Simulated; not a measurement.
# Ag4Ba2, r2SCANh: a self-consistent calculation at fixed positions

Program: an electronic-structure code (development build), plane waves with its own PAW datasets. The cell is a known structure type with other elements put in, at an estimated volume. It was generated, and needn't be a real material.

## Input

Lengths are in Å, energies in eV and positions fractional. Keys for the starting density, mixing and convergence are left out.

```yaml
crystal:
  lattice:
    - [0.0, 4.97214, 0.0]
    - [3.856596, -2.48607, 4.324062]
    - [3.856596, 2.48607, -4.324062]
  atoms:
    - { symbol: Ag, position: [0.33, 0.28, 0.12] }
    - { symbol: Ag, position: [0.33, 0.88, 0.72] }
    - { symbol: Ag, position: [0.67, 0.12, 0.28] }
    - { symbol: Ag, position: [0.67, 0.72, 0.88] }
    - { symbol: Ba, position: [0.895, 0.645, 0.355] }
    - { symbol: Ba, position: [0.105, 0.355, 0.645] }
kpoints:
  mp_grid: { grid: [3, 2, 2], shift: [0, 0, 0] }
magnetization:
  spin_polarized: false
scf:
  occupations: { method: fermi_dirac }
hamiltonian:
  pseudopotentials: { kind: paw }
  xc: r2scanh
basis:
  ecutwfc: 500
```

## Result

The hybrid ran on the mesh above. Its free energy and density were then corrected to a 4×3×3 mesh, by adding the change that an r2SCAN run showed between the two meshes.

- Free energy: -42344.0973 eV per cell, -7057.3496 eV per atom (its zero depends on the PAW datasets)
- Valence electrons: 96
- k-points at the start of the run: 6
- Spin: not polarised

Electrons near each atom are the smooth valence density's integral over a sphere (radii in Å: Ag 1.40, Ba 1.40). The spheres may overlap, only waves up to 11 Å⁻¹ are summed, and the values aren't ionic charges.

| Atom | Electrons |
|---|---|
| Ag 1 | 18.09 |
| Ag 2 | 18.09 |
| Ag 3 | 18.09 |
| Ag 4 | 18.09 |
| Ba 5 | 7.41 |
| Ba 6 | 7.41 |

Long-wave Fourier components of the smooth valence density, as the integral over the cell of the density times exp(-iG·r), in electrons:

| h k l | d, Å | Re | Im |
|---|---|---|---|
| 0 0 1 | 5.756 | 9.58 | 0.00 |
| 0 1 0 | 5.756 | 9.58 | 0.00 |
| 0 1 -1 | 4.324 | 30.4 | 0.00 |
| 1 0 0 | 4.311 | -21.0 | 0.00 |
| 1 -1 1 | 4.311 | 21.0 | 0.00 |
| 0 1 1 | 3.857 | -38.0 | 0.00 |
| 1 0 -1 | 3.005 | -19.7 | 0.00 |
| 1 1 0 | 3.005 | -19.7 | 0.00 |
| 1 -2 1 | 3.005 | 19.7 | 0.00 |
| 1 -1 2 | 3.005 | 19.7 | 0.00 |
| 0 0 2 | 2.878 | -22.9 | 0.00 |
| 0 2 0 | 2.878 | -22.9 | 0.00 |
| 1 0 2 | 2.874 | -24.1 | 0.00 |
| 1 1 1 | 2.874 | 24.1 | 0.00 |

This state isn't known to be the ground state.
